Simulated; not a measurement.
# ZnPtC6N6, r2SCAN: a self-consistent calculation at fixed positions

Program: an electronic-structure code (development build), plane waves with its own PAW datasets. The cell matches entry 4100931 of the Crystallography Open Database, at 0.986 times its volume per atom.

## Input

Lengths are in Å, energies in eV and positions fractional. Keys for the starting density, mixing and convergence are left out.

```yaml
crystal:
  lattice:
    - [0.0, 5.23799798, 5.23799798]
    - [5.23799798, 0.0, 5.23799798]
    - [5.23799798, 5.23799798, 0.0]
  atoms:
    - { symbol: Zn, position: [0.5, 0.5, 0.5] }
    - { symbol: Pt, position: [0.0, 0.0, 0.0] }
    - { symbol: C, position: [0.1934, 0.1934, 0.8066] }
    - { symbol: C, position: [0.8066, 0.8066, 0.1934] }
    - { symbol: C, position: [0.8066, 0.1934, 0.1934] }
    - { symbol: C, position: [0.1934, 0.8066, 0.8066] }
    - { symbol: C, position: [0.1934, 0.8066, 0.1934] }
    - { symbol: C, position: [0.8066, 0.1934, 0.8066] }
    - { symbol: "N", position: [0.2965, 0.2965, 0.7035] }
    - { symbol: "N", position: [0.7035, 0.7035, 0.2965] }
    - { symbol: "N", position: [0.7035, 0.2965, 0.2965] }
    - { symbol: "N", position: [0.2965, 0.7035, 0.7035] }
    - { symbol: "N", position: [0.2965, 0.7035, 0.2965] }
    - { symbol: "N", position: [0.7035, 0.2965, 0.7035] }
kpoints:
  mp_grid: { grid: [3, 3, 3], shift: [0.0, 0.0, 0.0] }
magnetization:
  spin_polarized: false
scf:
  occupations: { method: fermi_dirac }
  lower_state_search: "off"
hamiltonian:
  pseudopotentials: { kind: paw }
  xc: r2scan
basis:
  ecutwfc: 500
```

## Result

- Free energy: -19675.1115 eV per cell, -1405.3651 eV per atom (its zero depends on the PAW datasets)
- Energy extrapolated to zero smearing: -19675.1115 eV per cell
- Valence electrons: 84
- k-points at the start of the run: 4
- Spin: not polarised

Electrons near each atom are the smooth valence density's integral over a sphere (radii in Å: Zn 1.40, Pt 1.40, C 1.06, N 1.02). The spheres may overlap, only waves up to 11 Å⁻¹ are summed, and the values aren't ionic charges.

| Atom | Electrons |
|---|---|
| Zn 1 | 11.41 |
| Pt 2 | 17.76 |
| C 3 | 5.00 |
| C 4 | 5.00 |
| C 5 | 5.00 |
| C 6 | 5.00 |
| C 7 | 5.00 |
| C 8 | 5.00 |
| N 9 | 5.55 |
| N 10 | 5.55 |
| N 11 | 5.55 |
| N 12 | 5.55 |
| N 13 | 5.55 |
| N 14 | 5.55 |

Long-wave Fourier components of the smooth valence density, as its integral over the cell times exp(-iG·r), in electrons:

| h k l | d, Å | Re | Im |
|---|---|---|---|
| 0 0 1 | 6.048 | 4.06 | 0.00 |
| 0 1 0 | 6.048 | 4.06 | 0.00 |
| 1 0 0 | 6.048 | 4.06 | 0.00 |
| 1 1 1 | 6.048 | 4.06 | 0.00 |
| 0 1 1 | 5.238 | 43.6 | 0.00 |
| 1 0 1 | 5.238 | 43.6 | 0.00 |
| 1 1 0 | 5.238 | 43.6 | 0.00 |
| 0 1 -1 | 3.704 | 13.9 | 0.00 |
| 1 0 -1 | 3.704 | 13.9 | 0.00 |
| 1 1 2 | 3.704 | 13.9 | 0.00 |
| 1 2 1 | 3.704 | 13.9 | 0.00 |
| 1 -1 0 | 3.704 | 13.9 | 0.00 |
| 2 1 1 | 3.704 | 13.9 | 0.00 |
| 1 1 -1 | 3.159 | 3.14 | 0.00 |

This state isn't known to be the ground state.
